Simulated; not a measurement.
# PtAgF8, a composed functional: a self-consistent calculation at fixed positions

Program: an electronic-structure code (development build), plane waves with its own PAW datasets. The cell is a crystal's, with a point defect. It was generated, and needn't be a real material.

## Input

Lengths are in Å, energies in eV and positions fractional. Keys for the starting density, mixing and convergence are left out.

```yaml
crystal:
  lattice:
    - [0.056655, 4.817564, 2.862357]
    - [-0.02468, -4.888029, 2.976887]
    - [4.919453, 0.077241, -2.89278]
  atoms:
    - { symbol: Pt, position: [0.002041, 0.007716, 0.009591] }
    - { symbol: Ag, position: [0.752009, 0.239312, 0.490684] }
    - { symbol: F, position: [0.260836, 0.984167, 0.313363] }
    - { symbol: F, position: [0.700302, 0.964915, 0.688796] }
    - { symbol: F, position: [0.705371, 0.936509, 0.183583] }
    - { symbol: F, position: [0.764752, 0.540565, 0.826184] }
    - { symbol: F, position: [0.77746, 0.500767, 0.326015] }
    - { symbol: F, position: [0.163025, 0.440755, 0.667192] }
    - { symbol: F, position: [0.19397, 0.424953, 0.182581] }
    - { symbol: F, position: [0.253059, 0.021765, 0.822323] }
kpoints:
  mp_grid: { grid: [4, 4, 4], shift: [0.0, 0.5, 0.5] }
magnetization:
  spin_polarized: false
scf:
  occupations: { method: fermi_dirac }
  lower_state_search: "off"
hamiltonian:
  pseudopotentials: { kind: paw }
  xc: { exchange: r2scan, correlation: pbe }
basis:
  ecutwfc: 500
```

## Result

- Free energy: -26604.4148 eV per cell, -2660.4415 eV per atom (its zero depends on the PAW datasets)
- Energy extrapolated to zero smearing: -26604.3290 eV per cell
- Valence electrons: 93
- k-points at the start of the run: 32
- Spin: not polarised

Electrons near each atom are the smooth valence density's integral over a sphere (radii in Å: Pt 1.40, Ag 1.40, F 0.96). The spheres may overlap, only waves up to 11 Å⁻¹ are summed, and the values aren't ionic charges.

| Atom | Electrons |
|---|---|
| Pt 1 | 16.96 |
| Ag 2 | 18.39 |
| F 3 | 6.64 |
| F 4 | 6.66 |
| F 5 | 6.71 |
| F 6 | 6.66 |
| F 7 | 6.61 |
| F 8 | 6.65 |
| F 9 | 6.68 |
| F 10 | 6.65 |

Long-wave Fourier components of the smooth valence density, as its integral over the cell times exp(-iG·r), in electrons:

| h k l | d, Å | Re | Im |
|---|---|---|---|
| 0 0 1 | 4.935 | -1.46 | -2.10 |
| 1 -1 0 | 4.851 | -1.95 | 1.77 |
| 0 1 0 | 4.501 | 15.1 | -15.8 |
| 0 1 -1 | 4.498 | 14.3 | 15.3 |
| 1 0 0 | 4.457 | 16.7 | 15.5 |
| 1 0 -1 | 4.393 | 12.4 | -14.7 |
| 1 -1 1 | 3.489 | 28.2 | -0.64 |
| 1 -1 -1 | 3.430 | 27.4 | -1.94 |
| 1 1 -1 | 2.919 | -2.24 | 0.98 |
| 1 0 1 | 2.763 | 8.78 | -11.8 |
| 0 1 1 | 2.759 | 9.32 | 11.2 |
| 0 1 -2 | 2.756 | 8.88 | -11.2 |
| 1 -2 1 | 2.752 | 10.6 | 11.9 |
| 1 -2 0 | 2.738 | 5.99 | -10.4 |

This state isn't known to be the ground state.
